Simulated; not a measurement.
# As2Li2O6, r2SCAN: a self-consistent calculation at fixed positions

Program: an electronic-structure code (development build), plane waves with its own PAW datasets. The cell is a known structure type with other elements put in, at an estimated volume, with no exact symmetry. It was generated, and needn't be a real material.

## Input

Lengths are in Å, energies in eV and positions fractional. Keys for the starting density, mixing and convergence are left out.

```yaml
crystal:
  lattice:
    - [2.34027077, 4.03879243, -0.01733459]
    - [-2.31732975, 4.02554726, -0.0096343]
    - [-0.01523279, -2.70345325, 4.59671799]
  atoms:
    - { symbol: As, position: [0.323872, 0.341542, 0.004771] }
    - { symbol: As, position: [0.674592, 0.650665, 0.983327] }
    - { symbol: Li, position: [0.122029, 0.13149, 0.407895] }
    - { symbol: Li, position: [0.878387, 0.852733, 0.573127] }
    - { symbol: O, position: [0.277836, 0.561666, 0.788853] }
    - { symbol: O, position: [0.920677, 0.296777, 0.766711] }
    - { symbol: O, position: [0.530858, 0.947908, 0.766009] }
    - { symbol: O, position: [0.721172, 0.420432, 0.217216] }
    - { symbol: O, position: [0.080519, 0.69319, 0.210737] }
    - { symbol: O, position: [0.444644, 0.070366, 0.210117] }
kpoints:
  mp_grid: { grid: [5, 5, 4], shift: [0.5, 0.5, 0.0] }
magnetization:
  spin_polarized: false
scf:
  occupations: { method: fermi_dirac }
  lower_state_search: "off"
hamiltonian:
  pseudopotentials: { kind: paw }
  xc: r2scan
basis:
  ecutwfc: 500
```

## Result

- Free energy: -13551.4420 eV per cell, -1355.1442 eV per atom (its zero depends on the PAW datasets)
- Energy extrapolated to zero smearing: -13551.4420 eV per cell
- Valence electrons: 72
- k-points at the start of the run: 51
- Spin: not polarised

Electrons near each atom are the smooth valence density's integral over a sphere (radii in Å: As 1.40, Li 1.40, O 0.95). The spheres may overlap, only waves up to 11 Å⁻¹ are summed, and the values aren't ionic charges.

| Atom | Electrons |
|---|---|
| As 1 | 17.53 |
| As 2 | 16.59 |
| Li 3 | 3.86 |
| Li 4 | 3.61 |
| O 5 | 5.95 |
| O 6 | 5.97 |
| O 7 | 5.89 |
| O 8 | 5.89 |
| O 9 | 6.01 |
| O 10 | 5.92 |

Long-wave Fourier components of the smooth valence density, as the integral over the cell of the density times exp(-iG·r), in electrons:

| h k l | d, Å | Re | Im |
|---|---|---|---|
| 0 0 1 | 4.588 | 26.1 | 0.90 |
| 1 1 -1 | 3.876 | -12.7 | 1.40 |
| 1 0 0 | 3.873 | -9.72 | -0.84 |
| 0 1 0 | 3.861 | -12.9 | -1.36 |
| 1 0 -1 | 3.495 | -12.1 | -0.33 |
| 0 1 -1 | 3.474 | -13.8 | -0.01 |
| 1 1 0 | 3.469 | -12.7 | -0.13 |
| 1 1 -2 | 2.626 | -12.0 | 0.08 |
| 0 1 1 | 2.614 | -13.9 | -0.53 |
| 1 0 1 | 2.612 | -11.0 | -1.43 |
| 2 1 -1 | 2.334 | 10.8 | -0.19 |
| 1 -1 0 | 2.329 | 6.28 | -0.99 |
| 1 2 -1 | 2.322 | 9.97 | 0.25 |
| 0 0 2 | 2.294 | -2.21 | -0.32 |

This state isn't known to be the ground state.
